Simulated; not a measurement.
# S8Na4As4, a composed functional: a self-consistent calculation at fixed positions

Program: an electronic-structure code (development build), plane waves with its own PAW datasets. The cell is strained, with displaced atoms. It was generated, and needn't be a real material.

## Input

Lengths are in Å, energies in eV and positions fractional. Keys for the starting density, mixing and convergence are left out.

```yaml
crystal:
  lattice:
    - [4.363632, -0.169278, 4.348253]
    - [-0.029024, 11.226839, -0.432676]
    - [-3.714777, -0.14904, 4.142647]
  atoms:
    - { symbol: S, position: [0.591153, 0.131692, 0.240833] }
    - { symbol: S, position: [0.404491, 0.621016, 0.269014] }
    - { symbol: S, position: [0.408955, 0.876018, 0.772364] }
    - { symbol: S, position: [0.601456, 0.382762, 0.728611] }
    - { symbol: Na, position: [0.514061, 0.120917, 0.732121] }
    - { symbol: Na, position: [0.493086, 0.622509, 0.776545] }
    - { symbol: Na, position: [0.48841, 0.870857, 0.277678] }
    - { symbol: Na, position: [0.504756, 0.37781, 0.225651] }
    - { symbol: S, position: [0.027475, 0.157394, 0.618383] }
    - { symbol: S, position: [0.985862, 0.662104, 0.867537] }
    - { symbol: S, position: [0.976078, 0.84089, 0.349483] }
    - { symbol: S, position: [0.019064, 0.340814, 0.14082] }
    - { symbol: As, position: [0.960114, 0.144991, 0.219946] }
    - { symbol: As, position: [0.046432, 0.637655, 0.281867] }
    - { symbol: As, position: [0.03943, 0.859106, 0.784427] }
    - { symbol: As, position: [0.972071, 0.362797, 0.727235] }
kpoints:
  mp_grid: { grid: [3, 2, 3], shift: [0.0, 0.0, 0.0] }
magnetization:
  spin_polarized: false
scf:
  occupations: { method: fermi_dirac }
hamiltonian:
  pseudopotentials: { kind: paw }
  xc:
    exchange: { pbe: { weight: 1.0, kappa: 1.053, mu: 0.1608 } }
    correlation: { lda: 1.0 }
basis:
  ecutwfc: 420
```

## Result

- Free energy: -32699.3081 eV per cell, -2043.7068 eV per atom (its zero depends on the PAW datasets)
- Energy extrapolated to zero smearing: -32699.3074 eV per cell
- Valence electrons: 144
- k-points at the start of the run: 10
- Spin: not polarised

Electrons near each atom are the smooth valence density's integral over a sphere (radii in Å: S 1.32, Na 1.40, As 1.40). The spheres may overlap, only waves up to 11 Å⁻¹ are summed, and the values aren't ionic charges.

| Atom | Electrons |
|---|---|
| S 1 | 5.37 |
| S 2 | 5.40 |
| S 3 | 5.37 |
| S 4 | 5.33 |
| Na 5 | 8.25 |
| Na 6 | 8.25 |
| Na 7 | 8.25 |
| Na 8 | 8.25 |
| S 9 | 5.36 |
| S 10 | 5.37 |
| S 11 | 5.30 |
| S 12 | 5.39 |
| As 13 | 14.13 |
| As 14 | 14.01 |
| As 15 | 13.98 |
| As 16 | 13.92 |

Long-wave Fourier components of the smooth valence density, as the integral over the cell of the density times exp(-iG·r), in electrons:

| h k l | d, Å | Re | Im |
|---|---|---|---|
| 0 1 0 | 11.203 | -1.25 | 0.12 |
| 1 0 0 | 6.145 | 21.9 | -1.53 |
| 0 2 0 | 5.601 | -16.9 | 0.18 |
| 0 0 1 | 5.551 | 0.73 | -0.76 |
| 1 -1 0 | 5.514 | -16.6 | 1.45 |
| 1 1 0 | 5.270 | 15.8 | 0.24 |
| 0 1 -1 | 5.078 | -1.44 | 0.07 |
| 0 1 1 | 4.876 | -2.92 | 0.72 |
| 1 -2 0 | 4.255 | -16.3 | -0.45 |
| 1 0 1 | 4.227 | 0.32 | -0.06 |
| 1 -1 1 | 4.057 | 15.0 | -0.52 |
| 0 2 -1 | 4.047 | 20.3 | -1.03 |
| 1 2 0 | 4.033 | -15.2 | 0.63 |
| 1 0 -1 | 4.020 | 0.88 | 0.36 |

This state isn't known to be the ground state.
